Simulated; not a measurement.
# Tl4YLi, PBE: a self-consistent calculation at fixed positions

Program: an electronic-structure code (development build), plane waves with its own PAW datasets. The cell is a known structure type with other elements put in, then strained and with its atoms displaced. It was generated, and needn't be a real material.

## Input

Lengths are in Å, energies in eV and positions fractional. Keys for the starting density, mixing and convergence are left out.

```yaml
crystal:
  lattice:
    - [4.919888, -0.059206, -0.005955]
    - [-2.511218, 4.17541, 0.175153]
    - [-0.00948, 0.316473, 7.783194]
  atoms:
    - { symbol: Tl, position: [0.68104, 0.332814, 0.224999] }
    - { symbol: Tl, position: [0.653812, 0.310545, 0.787419] }
    - { symbol: Tl, position: [0.325728, 0.639591, 0.311536] }
    - { symbol: Tl, position: [0.335683, 0.66154, 0.672157] }
    - { symbol: "Y", position: [0.028337, 0.030546, 0.009026] }
    - { symbol: Li, position: [0.996895, 0.010461, 0.504737] }
kpoints:
  mp_grid: { grid: [4, 4, 3], shift: [0.5, 0.0, 0.0] }
magnetization:
  spin_polarized: false
scf:
  occupations: { method: fermi_dirac }
  lower_state_search: "off"
hamiltonian:
  pseudopotentials: { kind: paw }
  xc: pbe
basis:
  ecutwfc: 420
```

## Result

- Free energy: -49830.1735 eV per cell, -8305.0289 eV per atom (its zero depends on the PAW datasets)
- Energy extrapolated to zero smearing: -49830.1485 eV per cell
- Valence electrons: 66
- k-points at the start of the run: 24
- Spin: not polarised

Electrons near each atom are the smooth valence density's integral over a sphere (radii in Å: Tl 1.40, Y 1.40, Li 1.40). The spheres may overlap, only waves up to 11 Å⁻¹ are summed, and the values aren't ionic charges.

| Atom | Electrons |
|---|---|
| Tl 1 | 11.42 |
| Tl 2 | 11.40 |
| Tl 3 | 11.43 |
| Tl 4 | 11.40 |
| Y 5 | 8.77 |
| Li 6 | 2.46 |

Long-wave Fourier components of the smooth valence density, as its integral over the cell times exp(-iG·r), in electrons:

| h k l | d, Å | Re | Im |
|---|---|---|---|
| 0 0 1 | 7.763 | 1.52 | -1.12 |
| 1 -1 0 | 4.273 | -9.11 | 1.78 |
| 1 0 0 | 4.183 | -8.91 | -1.37 |
| 0 1 0 | 4.135 | -9.56 | -3.12 |
| 0 0 2 | 3.882 | -18.5 | -0.77 |
| 1 -1 -1 | 3.814 | 5.10 | -9.07 |
| 0 1 1 | 3.780 | 7.13 | -8.16 |
| 1 0 1 | 3.747 | 6.32 | 6.20 |
| 1 -1 1 | 3.677 | 6.12 | -9.59 |
| 1 0 -1 | 3.621 | 5.71 | 9.37 |
| 0 1 -1 | 3.531 | 6.62 | -11.3 |
| 0 1 2 | 2.953 | 19.4 | 2.31 |
| 1 -1 -2 | 2.937 | 15.9 | 3.11 |
| 1 0 2 | 2.905 | 15.4 | -4.86 |

This state isn't known to be the ground state.
